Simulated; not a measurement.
# ScHfPd, a composed functional: a self-consistent calculation at fixed positions

Program: an electronic-structure code (development build), plane waves with its own PAW datasets. The cell is a known structure type with other elements put in, then strained and with its atoms displaced. It was generated, and needn't be a real material.

## Input

Lengths are in Å, energies in eV and positions fractional. Keys for the starting density, mixing and convergence are left out.

```yaml
crystal:
  lattice:
    - [-0.154398, 3.098067, 3.010999]
    - [2.941188, -0.05466, 2.91126]
    - [2.832825, 2.889965, 0.053704]
  atoms:
    - { symbol: Sc, position: [0.530235, 0.471417, 0.497755] }
    - { symbol: Hf, position: [0.016821, 0.989513, 0.97637] }
    - { symbol: Pd, position: [0.261182, 0.24188, 0.24303] }
kpoints:
  mp_grid: { grid: [5, 5, 6], shift: [0.5, 0.5, 0.5] }
magnetization:
  spin_polarized: false
scf:
  occupations: { method: fermi_dirac }
  lower_state_search: "off"
hamiltonian:
  pseudopotentials: { kind: paw }
  xc:
    exchange: { pbe: { weight: 1.0, kappa: 0.561, mu: 0.22 } }
    correlation: lyp
basis:
  ecutwfc: 420
```

## Result

- Free energy: -24796.7712 eV per cell, -8265.5904 eV per atom (its zero depends on the PAW datasets)
- Energy extrapolated to zero smearing: -24796.7191 eV per cell
- Valence electrons: 55
- k-points at the start of the run: 75
- Spin: not polarised

Electrons near each atom are the smooth valence density's integral over a sphere (radii in Å: Sc 1.40, Hf 1.40, Pd 1.40). The spheres may overlap, only waves up to 11 Å⁻¹ are summed, and the values aren't ionic charges.

| Atom | Electrons |
|---|---|
| Sc 1 | 10.11 |
| Hf 2 | 24.43 |
| Pd 3 | 18.05 |

Long-wave Fourier components of the smooth valence density, as its integral over the cell times exp(-iG·r), in electrons:

| h k l | d, Å | Re | Im |
|---|---|---|---|
| 1 0 0 | 3.607 | 11.1 | -13.9 |
| 0 1 0 | 3.450 | 12.5 | -12.9 |
| 1 1 1 | 3.370 | 11.3 | 14.7 |
| 0 0 1 | 3.290 | 11.9 | -9.80 |
| 1 0 1 | 3.010 | 12.1 | -0.06 |
| 0 1 1 | 2.955 | 11.6 | 3.80 |
| 1 1 0 | 2.931 | 12.0 | -0.53 |
| 1 -1 0 | 2.207 | 26.0 | -5.01 |
| 2 1 1 | 2.155 | 25.8 | -1.16 |
| 1 0 -1 | 2.094 | 24.4 | -4.98 |
| 1 2 1 | 2.069 | 24.3 | 3.56 |
| 0 1 -1 | 2.049 | 24.2 | -0.27 |
| 1 1 2 | 2.022 | 23.5 | 3.71 |
| 2 0 1 | 1.883 | 8.37 | 7.14 |

This state isn't known to be the ground state.
